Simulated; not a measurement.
# Al3Lu, PBE: a self-consistent calculation at fixed positions

Program: an electronic-structure code (development build), plane waves with its own PAW datasets. The cell is a known structure type with other elements put in, at an estimated volume. It was generated, and needn't be a real material.

## Input

Lengths are in Å, energies in eV and positions fractional. Keys for the starting density, mixing and convergence are left out.

```yaml
crystal:
  lattice:
    - [4.067507, 0.0, 0.0]
    - [0.0, 4.067507, 0.0]
    - [0.0, 0.0, 4.067507]
  atoms:
    - { symbol: Al, position: [0.0, 0.5, 0.5] }
    - { symbol: Al, position: [0.5, 0.0, 0.5] }
    - { symbol: Al, position: [0.5, 0.5, 0.0] }
    - { symbol: Lu, position: [0.0, 0.0, 0.0] }
kpoints:
  mp_grid: { grid: [5, 5, 5], shift: [0.0, 0.0, 0.0] }
magnetization:
  spin_polarized: false
scf:
  occupations: { method: fermi_dirac }
  lower_state_search: "off"
hamiltonian:
  pseudopotentials: { kind: paw }
  xc: pbe
basis:
  ecutwfc: 420
```

## Result

- Free energy: -16346.4453 eV per cell, -4086.6113 eV per atom (its zero depends on the PAW datasets)
- Energy extrapolated to zero smearing: -16346.4253 eV per cell
- Valence electrons: 34
- k-points at the start of the run: 10
- Spin: not polarised

Electrons near each atom are the smooth valence density's integral over a sphere (radii in Å: Al 1.40, Lu 1.40). The spheres may overlap, only waves up to 11 Å⁻¹ are summed, and the values aren't ionic charges.

| Atom | Electrons |
|---|---|
| Al 1 | 2.25 |
| Al 2 | 2.25 |
| Al 3 | 2.25 |
| Lu 4 | 23.26 |

Long-wave Fourier components of the smooth valence density, as its integral over the cell times exp(-iG·r), in electrons:

| h k l | d, Å | Re | Im |
|---|---|---|---|
| 0 0 1 | 4.067 | 18.8 | 0.00 |
| 0 1 0 | 4.067 | 18.8 | 0.00 |
| 1 0 0 | 4.067 | 18.8 | 0.00 |
| 0 1 1 | 2.876 | 16.3 | 0.00 |
| 0 1 -1 | 2.876 | 16.3 | 0.00 |
| 1 0 1 | 2.876 | 16.3 | 0.00 |
| 1 0 -1 | 2.876 | 16.3 | 0.00 |
| 1 1 0 | 2.876 | 16.3 | 0.00 |
| 1 -1 0 | 2.876 | 16.3 | 0.00 |
| 1 1 1 | 2.348 | 14.6 | 0.00 |
| 1 1 -1 | 2.348 | 14.6 | 0.00 |
| 1 -1 1 | 2.348 | 14.6 | 0.00 |
| 1 -1 -1 | 2.348 | 14.6 | 0.00 |
| 0 0 2 | 2.034 | 12.3 | 0.00 |

This state isn't known to be the ground state.
